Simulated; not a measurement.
# Tl2MnCoSe4, r2SCAN: a self-consistent calculation at fixed positions

Program: an electronic-structure code (development build), plane waves with its own PAW datasets. The cell is a known structure type with other elements put in, at an estimated volume. It was generated, and needn't be a real material.

## Input

Lengths are in Å, energies in eV and positions fractional. Keys for the starting density, mixing and convergence are left out.

```yaml
crystal:
  lattice:
    - [-3.879447, 3.879447, 3.263119]
    - [3.879447, -3.879447, 3.263119]
    - [3.879447, 3.879447, -3.263119]
  atoms:
    - { symbol: Tl, position: [0.5, 0.0, 0.5] }
    - { symbol: Tl, position: [0.0, 0.5, 0.5] }
    - { symbol: Mn, position: [0.5, 0.5, 0.0] }
    - { symbol: Co, position: [0.0, 0.0, 0.0] }
    - { symbol: Se, position: [0.4262, 0.4262, 0.3588] }
    - { symbol: Se, position: [0.5738, 0.9326, 0.0] }
    - { symbol: Se, position: [0.0674, 0.0674, 0.6412] }
    - { symbol: Se, position: [0.9326, 0.5738, 0.0] }
kpoints:
  mp_grid: { grid: [4, 4, 4], shift: [0.5, 0.5, 0.5] }
magnetization:
  spin_polarized: false
scf:
  occupations: { method: gaussian, width: 0.1749 }
  lower_state_search: "off"
hamiltonian:
  pseudopotentials: { kind: paw }
  xc: r2scan
basis:
  ecutwfc: 500
```

## Result

- Free energy: -53864.0737 eV per cell, -6733.0092 eV per atom (its zero depends on the PAW datasets)
- Energy extrapolated to zero smearing: -53863.9902 eV per cell
- Valence electrons: 122
- k-points at the start of the run: 11
- Spin: not polarised

Electrons near each atom are the smooth valence density's integral over a sphere (radii in Å: Tl 1.40, Mn 1.40, Co 1.39, Se 1.40). The spheres may overlap, only waves up to 11 Å⁻¹ are summed, and the values aren't ionic charges.

| Atom | Electrons |
|---|---|
| Tl 1 | 11.18 |
| Tl 2 | 11.18 |
| Mn 3 | 14.12 |
| Co 4 | 16.25 |
| Se 5 | 14.93 |
| Se 6 | 14.93 |
| Se 7 | 14.93 |
| Se 8 | 14.93 |

Long-wave Fourier components of the smooth valence density, as its integral over the cell times exp(-iG·r), in electrons:

| h k l | d, Å | Re | Im |
|---|---|---|---|
| 0 0 1 | 5.486 | 17.9 | 0.00 |
| 1 -1 0 | 5.486 | 17.9 | 0.00 |
| 0 1 0 | 4.994 | 2.64 | 0.00 |
| 0 1 -1 | 4.994 | 2.64 | 0.00 |
| 1 0 0 | 4.994 | 2.64 | 0.00 |
| 1 0 -1 | 4.994 | 2.64 | 0.00 |
| 1 -1 1 | 3.879 | 11.5 | 0.00 |
| 1 -1 -1 | 3.879 | 11.5 | 0.00 |
| 1 1 -1 | 3.263 | -6.84 | 0.00 |
| 0 1 1 | 3.064 | 1.97 | 30.9 |
| 0 1 -2 | 3.064 | 1.97 | 30.9 |
| 1 0 1 | 3.064 | 1.97 | 30.9 |
| 1 0 -2 | 3.064 | 1.97 | 30.9 |
| 1 -2 0 | 3.064 | 1.97 | 30.9 |

This state isn't known to be the ground state.
